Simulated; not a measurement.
# F4S4Sr2C4, a composed functional: a self-consistent calculation at fixed positions

Program: an electronic-structure code (development build), plane waves with its own PAW datasets. The cell is disordered. It was generated, and needn't be a real material.

## Input

Lengths are in Å, energies in eV and positions fractional. Keys for the starting density, mixing and convergence are left out.

```yaml
crystal:
  lattice:
    - [7.531964, -0.578793, -0.630617]
    - [-0.637422, 6.464325, 0.041578]
    - [-0.238157, 0.739371, 6.324091]
  atoms:
    - { symbol: F, position: [0.986998, 0.07712, 0.741097] }
    - { symbol: F, position: [0.940623, 0.40032, 0.63969] }
    - { symbol: F, position: [0.623467, 0.504001, 0.003951] }
    - { symbol: F, position: [0.322279, 0.924094, 0.450015] }
    - { symbol: S, position: [0.728636, 0.81255, 0.289175] }
    - { symbol: S, position: [0.750771, 0.775477, 0.739188] }
    - { symbol: S, position: [0.671945, 0.158754, 0.528298] }
    - { symbol: S, position: [0.382978, 0.66753, 0.087305] }
    - { symbol: Sr, position: [0.960767, 0.302692, 0.130228] }
    - { symbol: Sr, position: [0.351325, 0.456118, 0.608223] }
    - { symbol: C, position: [0.391146, 0.262052, 0.138341] }
    - { symbol: C, position: [0.449344, 0.038579, 0.898162] }
    - { symbol: C, position: [0.087178, 0.771691, 0.859165] }
    - { symbol: C, position: [0.042616, 0.75398, 0.472937] }
kpoints:
  mp_grid: { grid: [3, 3, 3], shift: [0.5, 0.5, 0.5] }
magnetization:
  spin_polarized: false
scf:
  occupations: { method: fermi_dirac }
  lower_state_search: "off"
hamiltonian:
  pseudopotentials: { kind: paw }
  xc: { exchange: r2scan, correlation: pbesol }
basis:
  ecutwfc: 500
```

## Result

- Free energy: -14984.8458 eV per cell, -1070.3461 eV per atom (its zero depends on the PAW datasets)
- Energy extrapolated to zero smearing: -14984.6950 eV per cell
- Valence electrons: 88
- k-points at the start of the run: 14
- Spin: not polarised

Electrons near each atom are the smooth valence density's integral over a sphere (radii in Å: F 0.96, S 1.32, Sr 1.40, C 1.06). The spheres may overlap, only waves up to 11 Å⁻¹ are summed, and the values aren't ionic charges.

| Atom | Electrons |
|---|---|
| F 1 | 6.61 |
| F 2 | 6.61 |
| F 3 | 6.62 |
| F 4 | 6.59 |
| S 5 | 4.86 |
| S 6 | 4.78 |
| S 7 | 4.79 |
| S 8 | 4.93 |
| Sr 9 | 7.81 |
| Sr 10 | 7.83 |
| C 11 | 2.93 |
| C 12 | 2.89 |
| C 13 | 2.88 |
| C 14 | 2.85 |

Long-wave Fourier components of the smooth valence density, as its integral over the cell times exp(-iG·r), in electrons:

| h k l | d, Å | Re | Im |
|---|---|---|---|
| 1 0 0 | 7.420 | 1.55 | 2.28 |
| 0 1 0 | 6.361 | -3.62 | -1.00 |
| 0 0 1 | 6.283 | -3.50 | 8.77 |
| 1 -1 0 | 5.265 | 0.61 | 4.58 |
| 1 0 -1 | 5.076 | -2.78 | -4.34 |
| 0 1 1 | 4.727 | -5.52 | -0.81 |
| 1 0 1 | 4.556 | -5.70 | 12.5 |
| 1 1 0 | 4.487 | 4.77 | -7.76 |
| 1 -1 -1 | 4.409 | 8.45 | -4.57 |
| 0 1 -1 | 4.251 | -9.23 | -1.71 |
| 1 -1 1 | 3.743 | 7.41 | 3.47 |
| 2 0 0 | 3.710 | 7.85 | 12.2 |
| 1 1 1 | 3.666 | 0.38 | -3.26 |
| 1 1 -1 | 3.637 | 6.25 | -10.3 |

This state isn't known to be the ground state.
